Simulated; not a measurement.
# Cu2Se2Pb2O2, r2SCAN +U: a self-consistent calculation at fixed positions

Program: an electronic-structure code (development build), plane waves with its own PAW datasets. The cell is a known structure type with other elements put in, then strained and with its atoms displaced. It was generated, and needn't be a real material.

## Input

Lengths are in Å, energies in eV and positions fractional. Keys for the starting density, mixing and convergence are left out.

```yaml
crystal:
  lattice:
    - [4.35507, -0.015051, 0.005025]
    - [-0.015051, 4.281669, -0.012501]
    - [0.011367, -0.028277, 9.67431]
  atoms:
    - { symbol: Cu, position: [0.749872, 0.262189, 0.491661] }
    - { symbol: Cu, position: [0.259058, 0.75364, 0.512132] }
    - { symbol: Se, position: [0.245753, 0.271386, 0.345036] }
    - { symbol: Se, position: [0.743837, 0.771484, 0.650329] }
    - { symbol: Pb, position: [0.262822, 0.763236, 0.001392] }
    - { symbol: Pb, position: [0.75939, 0.222961, 0.000551] }
    - { symbol: O, position: [0.265224, 0.273325, 0.927618] }
    - { symbol: O, position: [0.728915, 0.756948, 0.065269] }
kpoints:
  mp_grid: { grid: [4, 4, 2], shift: [0.0, 0.5, 0.5] }
magnetization:
  spin_polarized: true
scf:
  occupations: { method: fermi_dirac }
hamiltonian:
  pseudopotentials: { kind: paw }
  xc: r2scan
  hubbard:
    projectors: all-electron-ortho-atomic
    sites: [{ species: Cu, l: d, u_eff: 6.67 }]
basis:
  ecutwfc: 500
```

## Result

- Free energy: -49192.0766 eV per cell, -6149.0096 eV per atom (its zero depends on the PAW datasets)
- Energy extrapolated to zero smearing: -49191.9930 eV per cell
- Valence electrons: 110
- k-points at the start of the run: 16
- Spin: collinear, with every site's spin moment under 0.01 μB

Electrons near each atom are the smooth valence density's integral over a sphere (radii in Å: Cu 1.40, Se 1.40, Pb 1.40, O 0.95). The spheres may overlap, only waves up to 11 Å⁻¹ are summed, and the values aren't ionic charges.

| Atom | Electrons |
|---|---|
| Cu 1 | 18.28 |
| Cu 2 | 18.29 |
| Se 3 | 14.87 |
| Se 4 | 14.90 |
| Pb 5 | 12.15 |
| Pb 6 | 12.14 |
| O 7 | 5.66 |
| O 8 | 5.72 |

Long-wave Fourier components of the smooth valence density, as its integral over the cell times exp(-iG·r), in electrons:

| h k l | d, Å | Re | Im |
|---|---|---|---|
| 0 0 1 | 9.674 | -18.0 | 0.27 |
| 0 0 2 | 4.837 | 52.3 | -1.01 |
| 1 0 0 | 4.355 | -2.50 | 0.00 |
| 0 1 0 | 4.282 | 1.05 | 0.19 |
| 1 0 1 | 3.975 | -14.5 | -0.95 |
| 1 0 -1 | 3.968 | 14.1 | 0.41 |
| 0 1 -1 | 3.924 | 20.7 | -2.48 |
| 0 1 1 | 3.907 | -15.3 | 2.32 |
| 1 0 2 | 3.240 | 22.9 | 2.01 |
| 1 0 -2 | 3.233 | -26.2 | 0.11 |
| 0 0 3 | 3.225 | 11.0 | 1.88 |
| 0 1 -2 | 3.215 | -31.1 | 4.77 |
| 0 1 2 | 3.197 | 33.1 | -2.76 |
| 1 -1 0 | 3.064 | -13.5 | 5.71 |

This state isn't known to be the ground state.
